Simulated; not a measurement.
# PF3, LDA: a self-consistent calculation at fixed positions

Program: an electronic-structure code (development build), plane waves with its own PAW datasets. The cell is a known structure type with other elements put in, then strained and with its atoms displaced. It was generated, and needn't be a real material.

## Input

Lengths are in Å, energies in eV and positions fractional. Keys for the starting density, mixing and convergence are left out.

```yaml
crystal:
  lattice:
    - [4.003216, -0.03458, 0.043328]
    - [-0.03458, 3.896175, -0.02684]
    - [0.043328, -0.02684, 3.979126]
  atoms:
    - { symbol: P, position: [0.013613, 0.022234, 0.008096] }
    - { symbol: F, position: [0.502611, 0.000523, 0.007822] }
    - { symbol: F, position: [0.014589, 0.506706, 0.007086] }
    - { symbol: F, position: [0.980481, 0.003049, 0.498019] }
kpoints:
  mp_grid: { grid: [5, 5, 5], shift: [0.0, 0.0, 0.5] }
magnetization:
  spin_polarized: false
scf:
  occupations: { method: gaussian, width: 0.0937 }
  lower_state_search: "off"
hamiltonian:
  pseudopotentials: { kind: paw }
  xc: lda
basis:
  ecutwfc: 420
```

## Result

- Free energy: -3105.8121 eV per cell, -776.4530 eV per atom (its zero depends on the PAW datasets)
- Energy extrapolated to zero smearing: -3105.8121 eV per cell
- Valence electrons: 26
- k-points at the start of the run: 63
- Spin: not polarised

Electrons near each atom are the smooth valence density's integral over a sphere (radii in Å: P 1.39, F 0.96). The spheres may overlap, only waves up to 11 Å⁻¹ are summed, and the values aren't ionic charges.

| Atom | Electrons |
|---|---|
| P 1 | 4.65 |
| F 2 | 6.65 |
| F 3 | 6.68 |
| F 4 | 6.66 |

Long-wave Fourier components of the smooth valence density, as its integral over the cell times exp(-iG·r), in electrons:

| h k l | d, Å | Re | Im |
|---|---|---|---|
| 1 0 0 | 4.002 | 8.34 | 0.10 |
| 0 0 1 | 3.978 | 8.38 | -0.75 |
| 0 1 0 | 3.896 | 8.31 | -0.18 |
| 1 0 1 | 2.852 | -3.99 | -1.24 |
| 1 -1 0 | 2.816 | -4.02 | 1.13 |
| 0 1 -1 | 2.802 | -3.98 | 0.28 |
| 1 0 -1 | 2.792 | -3.95 | -1.04 |
| 1 1 0 | 2.768 | -3.97 | 1.07 |
| 0 1 1 | 2.765 | -3.97 | 0.00 |
| 1 -1 1 | 2.326 | -12.9 | 0.02 |
| 1 1 1 | 2.278 | -12.7 | 0.43 |
| 1 -1 -1 | 2.272 | -12.7 | -0.66 |
| 1 1 -1 | 2.266 | -12.7 | -0.25 |
| 2 0 0 | 2.001 | 12.0 | 0.06 |

This state isn't known to be the ground state.
